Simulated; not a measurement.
# Hg8O4Cl4Pb, RPBE: a self-consistent calculation at fixed positions

Program: an electronic-structure code (development build), plane waves with its own PAW datasets. The cell is a crystal's, with a point defect. It was generated, and needn't be a real material.

## Input

Lengths are in Å, energies in eV and positions fractional. Keys for the starting density, mixing and convergence are left out.

```yaml
crystal:
  lattice:
    - [-0.030902, 5.969198, 0.09757]
    - [2.2194, -2.9037, 5.69436]
    - [7.884142, -0.131871, -5.674633]
  atoms:
    - { symbol: Hg, position: [0.479269, 0.510652, 0.484445] }
    - { symbol: Hg, position: [0.998356, 0.487142, 0.005527] }
    - { symbol: Hg, position: [0.571037, 0.012168, 0.75291] }
    - { symbol: Hg, position: [0.430612, 0.012281, 0.231596] }
    - { symbol: O, position: [0.752432, 0.18692, 0.981212] }
    - { symbol: O, position: [0.567485, 0.831747, 0.522972] }
    - { symbol: O, position: [0.241332, 0.846013, 0.024795] }
    - { symbol: O, position: [0.418453, 0.175349, 0.466239] }
    - { symbol: Cl, position: [0.496473, 0.389049, 0.149134] }
    - { symbol: Cl, position: [0.082057, 0.616245, 0.366179] }
    - { symbol: Cl, position: [0.531858, 0.642607, 0.833159] }
    - { symbol: Cl, position: [0.889718, 0.359275, 0.642566] }
    - { symbol: Hg, position: [0.258291, 0.10498, 0.893577] }
    - { symbol: Hg, position: [0.149576, 0.899995, 0.626665] }
    - { symbol: Hg, position: [0.76952, 0.914197, 0.113307] }
    - { symbol: Hg, position: [0.87459, 0.140343, 0.389396] }
    - { symbol: Pb, position: [0.088799, 0.672388, 0.760456] }
kpoints:
  mp_grid: { grid: [4, 3, 2], shift: [0.5, 0.5, 0.0] }
magnetization:
  spin_polarized: false
scf:
  occupations: { method: fermi_dirac }
  lower_state_search: "off"
hamiltonian:
  pseudopotentials: { kind: paw }
  xc: rpbe
total_charge: 1
basis:
  ecutwfc: 420
```

## Result

- Free energy: -129147.6898 eV per cell, -7596.9229 eV per atom (its zero depends on the PAW datasets)
- Energy extrapolated to zero smearing: -129147.6015 eV per cell
- Valence electrons: 225
- k-points at the start of the run: 12
- Spin: not polarised

Electrons near each atom are the smooth valence density's integral over a sphere (radii in Å: Hg 1.40, O 0.95, Cl 1.28, Pb 1.40). The spheres may overlap, only waves up to 11 Å⁻¹ are summed, and the values aren't ionic charges.

| Atom | Electrons |
|---|---|
| Hg 1 | 18.71 |
| Hg 2 | 18.74 |
| Hg 3 | 18.75 |
| Hg 4 | 18.62 |
| O 5 | 5.59 |
| O 6 | 5.53 |
| O 7 | 5.55 |
| O 8 | 5.46 |
| Cl 9 | 6.16 |
| Cl 10 | 6.14 |
| Cl 11 | 6.19 |
| Cl 12 | 6.69 |
| Hg 13 | 18.71 |
| Hg 14 | 19.08 |
| Hg 15 | 18.48 |
| Hg 16 | 18.48 |
| Pb 17 | 13.08 |

Long-wave Fourier components of the smooth valence density, as its integral over the cell times exp(-iG·r), in electrons:

| h k l | d, Å | Re | Im |
|---|---|---|---|
| 0 0 1 | 9.392 | 3.60 | 11.1 |
| 0 1 0 | 5.948 | 42.9 | 1.88 |
| 0 1 -1 | 5.726 | 20.8 | -0.15 |
| 1 0 0 | 5.377 | -9.58 | -8.18 |
| 1 -1 0 | 5.290 | -33.7 | -5.12 |
| 1 0 -1 | 4.962 | -6.66 | -5.80 |
| 1 -1 1 | 4.807 | 4.53 | -17.2 |
| 0 0 2 | 4.696 | 12.7 | -0.10 |
| 0 1 1 | 4.531 | -7.12 | -1.32 |
| 1 -1 -1 | 4.434 | -35.9 | 4.32 |
| 1 0 1 | 4.418 | 34.9 | 8.43 |
| 0 1 -2 | 4.248 | -65.5 | -1.44 |
| 1 0 -2 | 3.798 | 5.66 | 3.34 |
| 1 -1 2 | 3.689 | 17.2 | 13.0 |

This state isn't known to be the ground state.
